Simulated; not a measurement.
# Tb2ZrTeO6, PBE: a self-consistent calculation at fixed positions

Program: an electronic-structure code (development build), plane waves with its own PAW datasets. The cell is a known structure type with other elements put in, then strained and with its atoms displaced. It was generated, and needn't be a real material.

## Input

Lengths are in Å, energies in eV and positions fractional. Keys for the starting density, mixing and convergence are left out.

```yaml
crystal:
  lattice:
    - [5.584547, -0.09164, 0.062917]
    - [-2.762578, 1.615091, 4.871408]
    - [2.871636, -4.877283, 0.071456]
  atoms:
    - { symbol: Tb, position: [0.289048, 0.86294, 0.286123], spin: 6.0 }
    - { symbol: Tb, position: [0.755515, 0.280427, 0.771422], spin: 6.0 }
    - { symbol: Zr, position: [0.992755, 0.97449, 0.987099] }
    - { symbol: Te, position: [0.493935, 0.498046, 0.508152] }
    - { symbol: O, position: [0.124915, 0.229607, 0.717265] }
    - { symbol: O, position: [0.724841, 0.236957, 0.376637] }
    - { symbol: O, position: [0.380405, 0.236622, 0.125671] }
    - { symbol: O, position: [0.222302, 0.717051, 0.609699] }
    - { symbol: O, position: [0.61909, 0.735922, 0.888204] }
    - { symbol: O, position: [0.88212, 0.727471, 0.227876] }
kpoints:
  mp_grid: { grid: [4, 4, 4], shift: [0.5, 0.5, 0.0] }
magnetization:
  spin_polarized: true
scf:
  occupations: { method: fermi_dirac }
hamiltonian:
  pseudopotentials: { kind: paw }
  xc: pbe
basis:
  ecutwfc: 420
```

## Result

- Free energy: -34463.2269 eV per cell, -3446.3227 eV per atom (its zero depends on the PAW datasets)
- Energy extrapolated to zero smearing: -34463.0467 eV per cell
- Valence electrons: 102
- k-points at the start of the run: 32
- Spin: collinear
- Total spin moment of the cell: about 10.3 μB

Electrons near each atom are the smooth valence density's integral over a sphere (radii in Å: Tb 1.40, Zr 1.40, Te 1.40, O 0.95). The spheres may overlap, only waves up to 11 Å⁻¹ are summed, and the values aren't ionic charges. The spin moments are the program's own, from other spheres that don't overlap.

| Atom | Electrons | Spin moment, μB |
|---|---|---|
| Tb 1 | 17.19 | 5.46 |
| Tb 2 | 17.24 | 5.39 |
| Zr 3 | 10.40 | -0.24 |
| Te 4 | 14.32 | -0.04 |
| O 5 | 5.81 | -0.01 |
| O 6 | 5.75 | -0.02 |
| O 7 | 5.77 | -0.01 |
| O 8 | 5.77 | -0.01 |
| O 9 | 5.76 | -0.01 |
| O 10 | 5.74 | -0.01 |

Long-wave Fourier components of the smooth valence density, as its integral over the cell times exp(-iG·r), in electrons:

| h k l | d, Å | Re | Im |
|---|---|---|---|
| 0 1 0 | 4.915 | 2.51 | -2.26 |
| 1 -1 1 | 4.614 | -7.24 | -0.03 |
| 0 0 1 | 4.611 | -5.46 | 0.78 |
| 1 0 0 | 4.549 | -6.76 | 0.18 |
| 1 0 1 | 4.135 | -4.02 | 12.7 |
| 0 1 -1 | 4.010 | -3.30 | 10.7 |
| 1 -1 0 | 3.982 | -3.55 | -11.0 |
| 0 1 1 | 2.953 | 29.5 | -10.6 |
| 1 1 0 | 2.932 | 28.8 | -8.86 |
| 1 -2 1 | 2.908 | 28.7 | 9.62 |
| 1 -1 2 | 2.829 | 24.8 | -1.61 |
| 2 -1 1 | 2.791 | 23.6 | -0.69 |
| 1 0 -1 | 2.750 | 23.2 | 1.91 |
| 1 1 1 | 2.558 | -9.42 | 6.69 |

This state isn't known to be the ground state. An open f shell has many self-consistent states, and a run often ends in a higher one.
